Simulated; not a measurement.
# Pt2Ag2As2Se4, a composed functional: a self-consistent calculation at fixed positions

Program: an electronic-structure code (development build), plane waves with its own PAW datasets. The cell is a known structure type with other elements put in, at an estimated volume. It was generated, and needn't be a real material.

## Input

Lengths are in Å, energies in eV and positions fractional. Keys for the starting density, mixing and convergence are left out.

```yaml
crystal:
  lattice:
    - [3.93715, 0.0, 0.0]
    - [1.968575, -8.320846, 0.0]
    - [0.0, 0.0, -6.134239]
  atoms:
    - { symbol: Pt, position: [0.233, 0.64, 0.75] }
    - { symbol: Pt, position: [0.873, 0.36, 0.25] }
    - { symbol: Ag, position: [0.506, 0.092, 0.751] }
    - { symbol: Ag, position: [0.598, 0.908, 0.251] }
    - { symbol: As, position: [0.282, 0.54, 0.133] }
    - { symbol: As, position: [0.822, 0.46, 0.633] }
    - { symbol: Se, position: [0.466, 0.168, 0.35] }
    - { symbol: Se, position: [0.634, 0.832, 0.85] }
    - { symbol: Se, position: [0.166, 0.768, 0.35] }
    - { symbol: Se, position: [0.934, 0.232, 0.85] }
kpoints:
  mp_grid: { grid: [3, 1, 2], shift: [0, 0, 0] }
magnetization:
  spin_polarized: false
scf:
  occupations: { method: fermi_dirac, width: 0.1317 }
hamiltonian:
  pseudopotentials: { kind: paw }
  xc:
    exchange: pbe
    correlation: pbe
    exx: [{ coeff: 0.3, omega: 0.649 }, { coeff: 0.117 }]
basis:
  ecutwfc: 420
```

## Result

The hybrid ran on the mesh above. Its free energy and density were then corrected to a 5×2×3 mesh, by adding the change that a PBE run showed between the two meshes.

- Free energy: -71835.3500 eV per cell, -7183.5350 eV per atom (its zero depends on the PAW datasets)
- Valence electrons: 168
- k-points at the start of the run: 4
- Spin: not polarised

Electrons near each atom are the smooth valence density's integral over a sphere (radii in Å: Pt 1.40, Ag 1.40, As 1.40, Se 1.40). The spheres may overlap, only waves up to 11 Å⁻¹ are summed, and the values aren't ionic charges.

| Atom | Electrons |
|---|---|
| Pt 1 | 17.04 |
| Pt 2 | 17.04 |
| Ag 3 | 18.60 |
| Ag 4 | 18.61 |
| As 5 | 14.16 |
| As 6 | 14.15 |
| Se 7 | 15.29 |
| Se 8 | 15.29 |
| Se 9 | 15.34 |
| Se 10 | 15.34 |

Long-wave Fourier components of the smooth valence density, as its integral over the cell times exp(-iG·r), in electrons:

| h k l | d, Å | Re | Im |
|---|---|---|---|
| 0 1 0 | 8.321 | -0.32 | 0.00 |
| 0 1 1 | 4.938 | 2.25 | 2.15 |
| 0 1 -1 | 4.938 | -2.25 | 2.15 |
| 0 2 0 | 4.160 | -10.3 | 0.00 |
| 1 0 0 | 3.831 | -16.3 | 5.41 |
| 1 1 0 | 3.831 | -16.3 | 5.42 |
| 0 2 1 | 3.443 | 29.3 | 1.57 |
| 0 2 -1 | 3.443 | -29.3 | 1.57 |
| 1 0 1 | 3.250 | -7.67 | 3.94 |
| 1 0 -1 | 3.250 | 8.36 | -0.65 |
| 1 1 1 | 3.250 | 7.67 | -3.94 |
| 1 1 -1 | 3.250 | -8.37 | 0.65 |
| 1 2 0 | 3.211 | -56.6 | 19.2 |
| 1 -1 0 | 3.211 | -56.6 | 19.2 |

This state isn't known to be the ground state.
